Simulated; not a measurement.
# CaSnB2O5F, PBE: a self-consistent calculation at fixed positions

Program: an electronic-structure code (development build), plane waves with its own PAW datasets. The cell is a crystal's, with a point defect. It was generated, and needn't be a real material.

## Input

Lengths are in Å, energies in eV and positions fractional. Keys for the starting density, mixing and convergence are left out.

```yaml
crystal:
  lattice:
    - [2.456246, 4.341611, -0.041453]
    - [-2.430418, 4.3267, 0.011795]
    - [-2.497778, 1.418366, 5.297523]
  atoms:
    - { symbol: Ca, position: [0.016446, 0.002357, 0.982401] }
    - { symbol: Sn, position: [0.483223, 0.071936, 0.455111] }
    - { symbol: B, position: [0.236255, 0.522356, 0.704088] }
    - { symbol: B, position: [0.766784, 0.514009, 0.284095] }
    - { symbol: O, position: [0.486882, 0.230381, 0.727926] }
    - { symbol: F, position: [0.226124, 0.805191, 0.718429] }
    - { symbol: O, position: [0.947425, 0.527165, 0.705538] }
    - { symbol: O, position: [0.505999, 0.766052, 0.283993] }
    - { symbol: O, position: [0.704627, 0.211375, 0.301981] }
    - { symbol: O, position: [0.071349, 0.472825, 0.275283] }
kpoints:
  mp_grid: { grid: [5, 5, 4], shift: [0.0, 0.5, 0.0] }
magnetization:
  spin_polarized: false
scf:
  occupations: { method: fermi_dirac }
  lower_state_search: "off"
hamiltonian:
  pseudopotentials: { kind: paw }
  xc: pbe
basis:
  ecutwfc: 420
```

## Result

- Free energy: -11801.2573 eV per cell, -1180.1257 eV per atom (its zero depends on the PAW datasets)
- Energy extrapolated to zero smearing: -11801.2250 eV per cell
- Valence electrons: 67
- k-points at the start of the run: 51
- Spin: not polarised

Electrons near each atom are the smooth valence density's integral over a sphere (radii in Å: Ca 1.40, Sn 1.40, B 1.15, O 0.95, F 0.96). The spheres may overlap, only waves up to 11 Å⁻¹ are summed, and the values aren't ionic charges.

| Atom | Electrons |
|---|---|
| Ca 1 | 8.53 |
| Sn 2 | 13.69 |
| B 3 | 5.43 |
| B 4 | 4.93 |
| O 5 | 5.99 |
| F 6 | 6.85 |
| O 7 | 5.83 |
| O 8 | 6.01 |
| O 9 | 5.97 |
| O 10 | 5.97 |

Long-wave Fourier components of the smooth valence density, as its integral over the cell times exp(-iG·r), in electrons:

| h k l | d, Å | Re | Im |
|---|---|---|---|
| 0 0 1 | 5.275 | -11.5 | -1.24 |
| 1 1 0 | 4.187 | -4.35 | 4.58 |
| 0 1 1 | 4.117 | -2.85 | 3.35 |
| 1 0 0 | 4.097 | -4.05 | -3.50 |
| 1 0 -1 | 3.792 | 5.57 | -5.72 |
| 1 1 1 | 3.790 | 8.98 | 0.52 |
| 0 1 0 | 3.717 | 6.39 | -3.16 |
| 1 1 -1 | 2.932 | 17.5 | -7.49 |
| 0 1 2 | 2.917 | 21.9 | 1.98 |
| 1 0 1 | 2.869 | 21.1 | 4.63 |
| 0 0 2 | 2.637 | -13.8 | 5.06 |
| 1 0 -2 | 2.570 | 3.23 | 6.02 |
| 1 1 2 | 2.548 | 0.42 | -1.32 |
| 0 1 -1 | 2.518 | 2.51 | 3.03 |

This state isn't known to be the ground state.
